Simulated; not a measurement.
# B2O8Li6, a composed functional: a self-consistent calculation at fixed positions

Program: an electronic-structure code (development build), plane waves with its own PAW datasets. The cell is a known structure type with other elements put in, at an estimated volume. It was generated, and needn't be a real material.

## Input

Lengths are in Å, energies in eV and positions fractional. Keys for the starting density, mixing and convergence are left out.

```yaml
crystal:
  lattice:
    - [4.712603, 0.0, 0.0]
    - [0.0, 5.567825, 0.0]
    - [-1.518417, 0.0, 4.445312]
  atoms:
    - { symbol: B, position: [0.0, 0.14338, 0.25] }
    - { symbol: B, position: [0.0, 0.85662, 0.75] }
    - { symbol: O, position: [0.2214, 0.1021, 0.9964] }
    - { symbol: O, position: [0.7786, 0.1021, 0.5036] }
    - { symbol: O, position: [0.7786, 0.8979, 0.0036] }
    - { symbol: O, position: [0.2214, 0.8979, 0.4964] }
    - { symbol: O, position: [0.7545, 0.3591, 0.0231] }
    - { symbol: O, position: [0.2455, 0.3591, 0.4769] }
    - { symbol: O, position: [0.2455, 0.6409, 0.9769] }
    - { symbol: O, position: [0.7545, 0.6409, 0.5231] }
    - { symbol: Li, position: [0.0, 0.6161, 0.25] }
    - { symbol: Li, position: [0.0, 0.3839, 0.75] }
    - { symbol: Li, position: [0.5, 0.1485, 0.75] }
    - { symbol: Li, position: [0.5, 0.8515, 0.25] }
    - { symbol: Li, position: [0.5, 0.4227, 0.25] }
    - { symbol: Li, position: [0.5, 0.5773, 0.75] }
kpoints:
  mp_grid: { grid: [4, 3, 4], shift: [0.5, 0.5, 0.0] }
magnetization:
  spin_polarized: false
scf:
  occupations: { method: fermi_dirac, width: 0.0397 }
  lower_state_search: "off"
hamiltonian:
  pseudopotentials: { kind: paw }
  xc: { exchange: { rpw86: 0.33, b88: 0.67 }, correlation: pbesol }
basis:
  ecutwfc: 420
```

## Result

- Free energy: -6121.4767 eV per cell, -382.5923 eV per atom (its zero depends on the PAW datasets)
- Energy extrapolated to zero smearing: -6121.4340 eV per cell
- Valence electrons: 72
- k-points at the start of the run: 16
- Spin: not polarised

Electrons near each atom are the smooth valence density's integral over a sphere (radii in Å: B 1.15, O 0.95, Li 1.40). The spheres may overlap, only waves up to 11 Å⁻¹ are summed, and the values aren't ionic charges.

| Atom | Electrons |
|---|---|
| B 1 | 2.76 |
| B 2 | 2.76 |
| O 3 | 5.56 |
| O 4 | 5.56 |
| O 5 | 5.56 |
| O 6 | 5.56 |
| O 7 | 5.65 |
| O 8 | 5.65 |
| O 9 | 5.65 |
| O 10 | 5.65 |
| Li 11 | 4.23 |
| Li 12 | 4.23 |
| Li 13 | 4.35 |
| Li 14 | 4.35 |
| Li 15 | 4.36 |
| Li 16 | 4.36 |

Long-wave Fourier components of the smooth valence density, as its integral over the cell times exp(-iG·r), in electrons:

| h k l | d, Å | Re | Im |
|---|---|---|---|
| 0 1 0 | 5.568 | 1.12 | 0.00 |
| 1 0 0 | 4.460 | 3.38 | 0.00 |
| 1 1 0 | 3.481 | 2.17 | 0.00 |
| 1 -1 0 | 3.481 | 2.17 | 0.00 |
| 0 1 1 | 3.474 | 0.12 | 0.00 |
| 0 1 -1 | 3.474 | -0.12 | 0.00 |
| 1 1 -1 | 3.154 | 4.03 | 0.00 |
| 1 -1 -1 | 3.154 | -4.03 | 0.00 |
| 0 2 0 | 2.784 | 2.35 | 0.00 |
| 1 1 1 | 2.456 | 2.82 | 0.00 |
| 1 -1 1 | 2.456 | -2.82 | 0.00 |
| 1 2 0 | 2.361 | -0.23 | 0.00 |
| 1 -2 0 | 2.361 | -0.23 | 0.00 |
| 0 2 1 | 2.359 | 3.78 | 0.00 |

This state isn't known to be the ground state.
